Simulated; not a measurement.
# I2Na2O4H8, a composed functional: a self-consistent calculation at fixed positions

Program: an electronic-structure code (development build), plane waves with its own PAW datasets. The cell comes from a database entry, at a slightly scaled volume.

## Input

Lengths are in Å, energies in eV and positions fractional. Keys for the starting density, mixing and convergence are left out.

```yaml
crystal:
  lattice:
    - [6.040195, 0.0, 0.0]
    - [-3.006884, 6.540448, 0.0]
    - [-1.052932, -3.135281, 6.413724]
  atoms:
    - { symbol: I, position: [0.13488, 0.877, 0.22314] }
    - { symbol: I, position: [0.86512, 0.123, 0.77686] }
    - { symbol: Na, position: [0.81825, 0.64198, 0.48136] }
    - { symbol: Na, position: [0.18175, 0.35802, 0.51864] }
    - { symbol: O, position: [0.38251, 0.51221, 0.2879] }
    - { symbol: O, position: [0.61749, 0.48779, 0.7121] }
    - { symbol: O, position: [0.21524, 0.7204, 0.71123] }
    - { symbol: O, position: [0.78476, 0.2796, 0.28877] }
    - { symbol: H, position: [0.382028, 0.848174, 0.733314] }
    - { symbol: H, position: [0.617972, 0.151826, 0.266686] }
    - { symbol: H, position: [0.210063, 0.74433, 0.852573] }
    - { symbol: H, position: [0.789937, 0.25567, 0.147427] }
    - { symbol: H, position: [0.274529, 0.378016, 0.152909] }
    - { symbol: H, position: [0.725471, 0.621984, 0.847091] }
    - { symbol: H, position: [0.34703, 0.632456, 0.283509] }
    - { symbol: H, position: [0.65297, 0.367544, 0.716491] }
kpoints:
  mp_grid: { grid: [4, 3, 3], shift: [0.5, 0.5, 0.5] }
magnetization:
  spin_polarized: false
scf:
  occupations: { method: cold, width: 0.0252 }
  lower_state_search: "off"
hamiltonian:
  pseudopotentials: { kind: paw }
  xc: { exchange: r2scan, correlation: pbe }
basis:
  ecutwfc: 500
```

## Result

- Free energy: -20443.2110 eV per cell, -1277.7007 eV per atom (its zero depends on the PAW datasets)
- Energy extrapolated to zero smearing: -20443.2110 eV per cell
- Valence electrons: 84
- k-points at the start of the run: 18
- Spin: not polarised

Electrons near each atom are the smooth valence density's integral over a sphere (radii in Å: I 1.40, Na 1.40, O 0.95, H 0.66). The spheres may overlap, only waves up to 11 Å⁻¹ are summed, and the values aren't ionic charges.

| Atom | Electrons |
|---|---|
| I 1 | 15.14 |
| I 2 | 15.14 |
| Na 3 | 8.26 |
| Na 4 | 8.26 |
| O 5 | 6.01 |
| O 6 | 6.01 |
| O 7 | 6.01 |
| O 8 | 6.01 |
| H 9 | 1.01 |
| H 10 | 1.01 |
| H 11 | 1.01 |
| H 12 | 1.01 |
| H 13 | 1.00 |
| H 14 | 1.00 |
| H 15 | 1.01 |
| H 16 | 1.01 |

Long-wave Fourier components of the smooth valence density, as its integral over the cell times exp(-iG·r), in electrons:

| h k l | d, Å | Re | Im |
|---|---|---|---|
| 0 0 1 | 6.414 | -15.3 | 0.00 |
| 0 1 0 | 5.876 | -3.81 | 0.00 |
| 0 1 -1 | 5.777 | 6.75 | 0.00 |
| 1 -1 0 | 5.471 | 0.12 | 0.00 |
| 1 0 0 | 5.175 | 17.6 | 0.00 |
| 1 0 -1 | 4.904 | 14.1 | 0.00 |
| 1 -1 1 | 4.284 | -23.4 | 0.00 |
| 1 -1 -1 | 4.051 | 10.9 | 0.00 |
| 0 1 1 | 3.614 | 21.1 | 0.00 |
| 0 1 -2 | 3.545 | -18.6 | 0.00 |
| 1 1 -1 | 3.533 | 11.7 | 0.00 |
| 1 0 1 | 3.498 | -14.4 | 0.00 |
| 1 -2 1 | 3.426 | -22.9 | 0.00 |
| 1 -2 0 | 3.382 | -35.5 | 0.00 |

This state isn't known to be the ground state.
